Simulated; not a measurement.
# Cd4I4S4, PBE: a self-consistent calculation at fixed positions

Program: an electronic-structure code (development build), plane waves with its own PAW datasets. The cell is a known structure type with other elements put in, then strained and with its atoms displaced. It was generated, and needn't be a real material.

## Input

Lengths are in Å, energies in eV and positions fractional. Keys for the starting density, mixing and convergence are left out.

```yaml
crystal:
  lattice:
    - [8.417272, -0.075102, 0.019117]
    - [-0.090105, 9.925086, 0.067372]
    - [0.009355, 0.02748, 4.042373]
  atoms:
    - { symbol: Cd, position: [0.131591, 0.128334, 0.246213] }
    - { symbol: Cd, position: [0.873041, 0.867698, 0.740339] }
    - { symbol: Cd, position: [0.63839, 0.374172, 0.250067] }
    - { symbol: Cd, position: [0.36697, 0.63302, 0.745065] }
    - { symbol: I, position: [0.478007, 0.819375, 0.236649] }
    - { symbol: I, position: [0.514256, 0.178687, 0.750819] }
    - { symbol: I, position: [0.98058, 0.6861, 0.25816] }
    - { symbol: I, position: [0.018325, 0.326153, 0.740869] }
    - { symbol: S, position: [0.817421, 0.035776, 0.257654] }
    - { symbol: S, position: [0.171066, 0.959886, 0.754048] }
    - { symbol: S, position: [0.323965, 0.458381, 0.256956] }
    - { symbol: S, position: [0.681199, 0.534121, 0.743617] }
kpoints:
  mp_grid: { grid: [2, 2, 5], shift: [0.0, 0.5, 0.5] }
magnetization:
  spin_polarized: false
scf:
  occupations: { method: fermi_dirac }
  lower_state_search: "off"
hamiltonian:
  pseudopotentials: { kind: paw }
  xc: pbe
total_charge: 1
basis:
  ecutwfc: 420
```

## Result

- Free energy: -66684.9929 eV per cell, -5557.0827 eV per atom (its zero depends on the PAW datasets)
- Energy extrapolated to zero smearing: -66684.7224 eV per cell
- Valence electrons: 171
- k-points at the start of the run: 10
- Spin: not polarised

Electrons near each atom are the smooth valence density's integral over a sphere (radii in Å: Cd 1.40, I 1.40, S 1.32). The spheres may overlap, only waves up to 11 Å⁻¹ are summed, and the values aren't ionic charges.

| Atom | Electrons |
|---|---|
| Cd 1 | 18.57 |
| Cd 2 | 18.64 |
| Cd 3 | 18.60 |
| Cd 4 | 18.58 |
| I 5 | 14.98 |
| I 6 | 14.95 |
| I 7 | 14.99 |
| I 8 | 14.95 |
| S 9 | 5.02 |
| S 10 | 5.06 |
| S 11 | 5.01 |
| S 12 | 5.06 |

Long-wave Fourier components of the smooth valence density, as its integral over the cell times exp(-iG·r), in electrons:

| h k l | d, Å | Re | Im |
|---|---|---|---|
| 0 1 0 | 9.923 | -0.08 | 1.42 |
| 1 0 0 | 8.416 | 1.22 | -0.36 |
| 1 -1 0 | 6.476 | 16.1 | -1.88 |
| 1 1 0 | 6.362 | 17.0 | -0.82 |
| 0 2 0 | 4.962 | -23.1 | 1.75 |
| 1 -2 0 | 4.308 | 36.0 | -1.07 |
| 1 2 0 | 4.241 | -36.3 | 3.25 |
| 2 0 0 | 4.208 | 33.9 | 1.38 |
| 0 0 1 | 4.042 | -1.73 | 0.01 |
| 2 -1 0 | 3.900 | 54.2 | -1.23 |
| 2 1 0 | 3.849 | -50.1 | 1.93 |
| 0 1 1 | 3.761 | -3.29 | -0.84 |
| 0 1 -1 | 3.726 | 5.61 | 0.19 |
| 1 0 1 | 3.650 | -1.36 | -0.77 |

This state isn't known to be the ground state.
